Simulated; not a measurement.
# BaMg2Si2, r2SCAN: a self-consistent calculation at fixed positions

Program: an electronic-structure code (development build), plane waves with its own PAW datasets. The cell matches entry 7222654 of the Crystallography Open Database, at 0.980 times its volume per atom.

## Input

Lengths are in Å, energies in eV and positions fractional. Keys for the starting density, mixing and convergence are left out.

```yaml
crystal:
  lattice:
    - [0.0, 4.618205, 0.0]
    - [4.618205, 0.0, 0.0]
    - [2.309103, 2.309103, -5.507086]
  atoms:
    - { symbol: Ba, position: [0.0, 0.0, 0.0] }
    - { symbol: Mg, position: [0.75, 0.25, 0.5] }
    - { symbol: Mg, position: [0.25, 0.75, 0.5] }
    - { symbol: Si, position: [0.388, 0.388, 0.224] }
    - { symbol: Si, position: [0.612, 0.612, 0.776] }
kpoints:
  mp_grid: { grid: [4, 4, 3], shift: [0.0, 0.0, 0.0] }
magnetization:
  spin_polarized: false
scf:
  occupations: { method: fermi_dirac, width: 0.1496 }
  lower_state_search: "off"
hamiltonian:
  pseudopotentials: { kind: paw }
  xc: r2scan
basis:
  ecutwfc: 500
```

## Result

- Free energy: -11097.4517 eV per cell, -2219.4903 eV per atom (its zero depends on the PAW datasets)
- Energy extrapolated to zero smearing: -11097.4051 eV per cell
- Valence electrons: 38
- k-points at the start of the run: 17
- Spin: not polarised

Electrons near each atom are the smooth valence density's integral over a sphere (radii in Å: Ba 1.40, Mg 1.40, Si 1.40). The spheres may overlap, only waves up to 11 Å⁻¹ are summed, and the values aren't ionic charges.

| Atom | Electrons |
|---|---|
| Ba 1 | 7.40 |
| Mg 2 | 8.99 |
| Mg 3 | 8.99 |
| Si 4 | 3.28 |
| Si 5 | 3.28 |

Long-wave Fourier components of the smooth valence density, as its integral over the cell times exp(-iG·r), in electrons:

| h k l | d, Å | Re | Im |
|---|---|---|---|
| 0 0 1 | 5.507 | -9.62 | 0.00 |
| 0 1 0 | 4.259 | 2.15 | 0.00 |
| 0 1 1 | 4.259 | 2.15 | 0.00 |
| 1 0 0 | 4.259 | 2.15 | 0.00 |
| 1 0 1 | 4.259 | 2.15 | 0.00 |
| 1 1 1 | 3.266 | -8.15 | 0.00 |
| 1 -1 0 | 3.266 | -8.14 | 0.00 |
| 0 1 2 | 2.874 | 4.30 | 0.00 |
| 0 1 -1 | 2.874 | 4.30 | 0.00 |
| 1 0 2 | 2.874 | 4.30 | 0.00 |
| 1 0 -1 | 2.874 | 4.30 | 0.00 |
| 1 1 0 | 2.809 | 17.0 | 0.00 |
| 1 1 2 | 2.809 | 17.0 | 0.00 |
| 1 -1 1 | 2.809 | 17.0 | 0.00 |

This state isn't known to be the ground state.
